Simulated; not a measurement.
# PrOs2Si2, r2SCAN: a self-consistent calculation at fixed positions

Program: an electronic-structure code (development build), plane waves with its own PAW datasets. The cell is a crystal's, with a point defect. It was generated, and needn't be a real material.

## Input

Lengths are in Å, energies in eV and positions fractional. Keys for the starting density, mixing and convergence are left out.

```yaml
crystal:
  lattice:
    - [0.048705, 4.216371, -0.013104]
    - [4.1277, 0.048705, -0.083553]
    - [2.187447, 2.148103, -5.029929]
  atoms:
    - { symbol: Pr, position: [0.031492, 0.001875, 0.969542] }
    - { symbol: Os, position: [0.390352, 0.37533, 0.27226] }
    - { symbol: Si, position: [0.653003, 0.654018, 0.738697] }
    - { symbol: Si, position: [0.751066, 0.258678, 0.543057] }
    - { symbol: Os, position: [0.223964, 0.801833, 0.475111] }
kpoints:
  mp_grid: { grid: [5, 5, 4], shift: [0.0, 0.5, 0.0] }
magnetization:
  spin_polarized: false
scf:
  occupations: { method: fermi_dirac }
  lower_state_search: standard
hamiltonian:
  pseudopotentials: { kind: paw }
  xc: r2scan
basis:
  ecutwfc: 500
```

## Result

- Free energy: -31021.0572 eV per cell, -6204.2114 eV per atom (its zero depends on the PAW datasets)
- Energy extrapolated to zero smearing: -31020.8904 eV per cell
- Valence electrons: 53
- k-points at the start of the run: 51
- Spin: not polarised

Electrons near each atom are the smooth valence density's integral over a sphere (radii in Å: Pr 1.40, Os 1.40, Si 1.40). The spheres may overlap, only waves up to 11 Å⁻¹ are summed, and the values aren't ionic charges.

| Atom | Electrons |
|---|---|
| Pr 1 | 10.45 |
| Os 2 | 15.43 |
| Si 3 | 4.02 |
| Si 4 | 3.86 |
| Os 5 | 15.52 |

Long-wave Fourier components of the smooth valence density, as the integral over the cell of the density times exp(-iG·r), in electrons:

| h k l | d, Å | Re | Im |
|---|---|---|---|
| 0 0 1 | 4.979 | -8.04 | -9.78 |
| 1 0 1 | 3.890 | -3.90 | 17.4 |
| 1 0 0 | 3.874 | -0.53 | -16.4 |
| 0 1 1 | 3.866 | -2.15 | -0.11 |
| 0 1 0 | 3.758 | 1.92 | 2.30 |
| 1 1 1 | 2.983 | 5.22 | -2.20 |
| 1 -1 0 | 2.914 | 6.15 | -6.14 |
| 0 1 2 | 2.638 | 11.3 | 12.2 |
| 1 0 2 | 2.615 | 15.9 | -2.95 |
| 1 0 -1 | 2.601 | 10.4 | 0.55 |
| 1 1 2 | 2.597 | 9.69 | -4.96 |
| 1 -1 -1 | 2.542 | 11.0 | 7.99 |
| 0 1 -1 | 2.537 | 6.97 | -11.1 |
| 1 1 0 | 2.522 | 12.4 | 4.80 |

This state isn't known to be the ground state. Spin polarisation was switched off, and a magnetic state may lie much lower.
